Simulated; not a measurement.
# FOsCl3, r2SCAN: a self-consistent calculation at fixed positions

Program: an electronic-structure code (development build), plane waves with its own PAW datasets. The cell is a known structure type with other elements put in, then strained and with its atoms displaced. It was generated, and needn't be a real material.

## Input

Lengths are in Å, energies in eV and positions fractional. Keys for the starting density, mixing and convergence are left out.

```yaml
crystal:
  lattice:
    - [4.808437, 0.034218, 0.039475]
    - [0.034218, 4.832553, 0.01947]
    - [0.039475, 0.01947, 4.82458]
  atoms:
    - { symbol: F, position: [0.471729, 0.500978, 0.483633] }
    - { symbol: Os, position: [0.024089, 0.046196, 0.001807] }
    - { symbol: Cl, position: [0.471906, 0.444246, 0.988087] }
    - { symbol: Cl, position: [0.06945, 0.458754, 0.460192] }
    - { symbol: Cl, position: [0.473183, 0.989828, 0.497835] }
kpoints:
  mp_grid: { grid: [4, 4, 4], shift: [0.0, 0.5, 0.5] }
magnetization:
  spin_polarized: false
scf:
  occupations: { method: fermi_dirac }
  lower_state_search: "off"
hamiltonian:
  pseudopotentials: { kind: paw }
  xc: r2scan
basis:
  ecutwfc: 500
```

## Result

- Free energy: -15446.4961 eV per cell, -3089.2992 eV per atom (its zero depends on the PAW datasets)
- Energy extrapolated to zero smearing: -15446.3261 eV per cell
- Valence electrons: 44
- k-points at the start of the run: 32
- Spin: not polarised

Electrons near each atom are the smooth valence density's integral over a sphere (radii in Å: F 0.96, Os 1.40, Cl 1.28). The spheres may overlap, only waves up to 11 Å⁻¹ are summed, and the values aren't ionic charges.

| Atom | Electrons |
|---|---|
| F 1 | 6.57 |
| Os 2 | 13.93 |
| Cl 3 | 6.02 |
| Cl 4 | 6.02 |
| Cl 5 | 6.00 |

Long-wave Fourier components of the smooth valence density, as its integral over the cell times exp(-iG·r), in electrons:

| h k l | d, Å | Re | Im |
|---|---|---|---|
| 0 1 0 | 4.832 | 0.78 | -6.42 |
| 0 0 1 | 4.824 | 0.96 | -1.77 |
| 1 0 0 | 4.808 | 0.26 | -7.05 |
| 1 0 1 | 3.433 | 11.5 | 0.26 |
| 1 1 0 | 3.432 | 10.3 | -1.63 |
| 0 1 1 | 3.428 | 11.0 | -2.59 |
| 0 1 -1 | 3.401 | 11.3 | -4.72 |
| 1 -1 0 | 3.384 | 12.3 | 3.80 |
| 1 0 -1 | 3.378 | 12.4 | 1.66 |
| 1 1 1 | 2.820 | 11.4 | -2.37 |
| 1 -1 1 | 2.778 | 12.0 | -1.58 |
| 1 1 -1 | 2.774 | 10.9 | -3.03 |
| 1 -1 -1 | 2.763 | 10.7 | -2.03 |
| 0 2 0 | 2.416 | 16.6 | -1.10 |

This state isn't known to be the ground state.
